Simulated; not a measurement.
# Cl2N2Ca2, HSE06: a self-consistent calculation at fixed positions

Program: an electronic-structure code (development build), plane waves with its own PAW datasets. The cell is a known structure type with other elements put in, then strained and with its atoms displaced. It was generated, and needn't be a real material.

## Input

Lengths are in Å, energies in eV and positions fractional. Keys for the starting density, mixing and convergence are left out.

```yaml
crystal:
  lattice:
    - [3.87356, 0.0335, -0.010427]
    - [0.0335, 3.87212, -0.019938]
    - [-0.018546, -0.035462, 6.844409]
  atoms:
    - { symbol: Cl, position: [0.202701, 0.220019, 0.640384] }
    - { symbol: Cl, position: [0.72587, 0.714488, 0.319778] }
    - { symbol: "N", position: [0.703656, 0.25443, 0.992151] }
    - { symbol: "N", position: [0.221384, 0.758327, 0.983058] }
    - { symbol: Ca, position: [0.259022, 0.323433, 0.17718] }
    - { symbol: Ca, position: [0.817597, 0.740248, 0.796171] }
kpoints:
  mp_grid: { grid: [3, 3, 2], shift: [0, 0, 0] }
magnetization:
  spin_polarized: false
scf:
  occupations: { method: cold, width: 0.0528 }
hamiltonian:
  pseudopotentials: { kind: paw }
  xc: hse06
basis:
  ecutwfc: 420
```

## Result

The hybrid ran on the mesh above. Its free energy and density were then corrected to a 5×5×3 mesh, by adding the change that a PBE run showed between the two meshes.

- Free energy: -6562.8046 eV per cell, -1093.8008 eV per atom (its zero depends on the PAW datasets)
- Valence electrons: 44
- k-points at the start of the run: 10
- Spin: not polarised

Electrons near each atom are the smooth valence density's integral over a sphere (radii in Å: Cl 1.28, N 1.02, Ca 1.40). The spheres may overlap, only waves up to 11 Å⁻¹ are summed, and the values aren't ionic charges.

| Atom | Electrons |
|---|---|
| Cl 1 | 6.28 |
| Cl 2 | 6.27 |
| N 3 | 4.44 |
| N 4 | 4.53 |
| Ca 5 | 8.80 |
| Ca 6 | 8.80 |

Long-wave Fourier components of the smooth valence density, as its integral over the cell times exp(-iG·r), in electrons:

| h k l | d, Å | Re | Im |
|---|---|---|---|
| 0 0 1 | 6.844 | 8.99 | 0.43 |
| 1 0 0 | 3.873 | 2.66 | -0.61 |
| 0 1 0 | 3.872 | -3.53 | 0.65 |
| 0 0 2 | 3.422 | -5.37 | -1.31 |
| 0 1 -1 | 3.385 | 2.93 | -3.37 |
| 1 0 -1 | 3.378 | 3.63 | -4.84 |
| 1 0 1 | 3.363 | -4.30 | 3.89 |
| 0 1 1 | 3.355 | -5.63 | 3.78 |
| 1 1 0 | 2.762 | -8.95 | 3.10 |
| 1 -1 0 | 2.715 | 9.37 | -1.96 |
| 0 1 -2 | 2.577 | 13.2 | -3.26 |
| 1 1 -1 | 2.571 | 4.45 | 3.65 |
| 1 0 -2 | 2.571 | 8.93 | -2.42 |
| 1 0 2 | 2.558 | -12.3 | -1.65 |

This state isn't known to be the ground state.
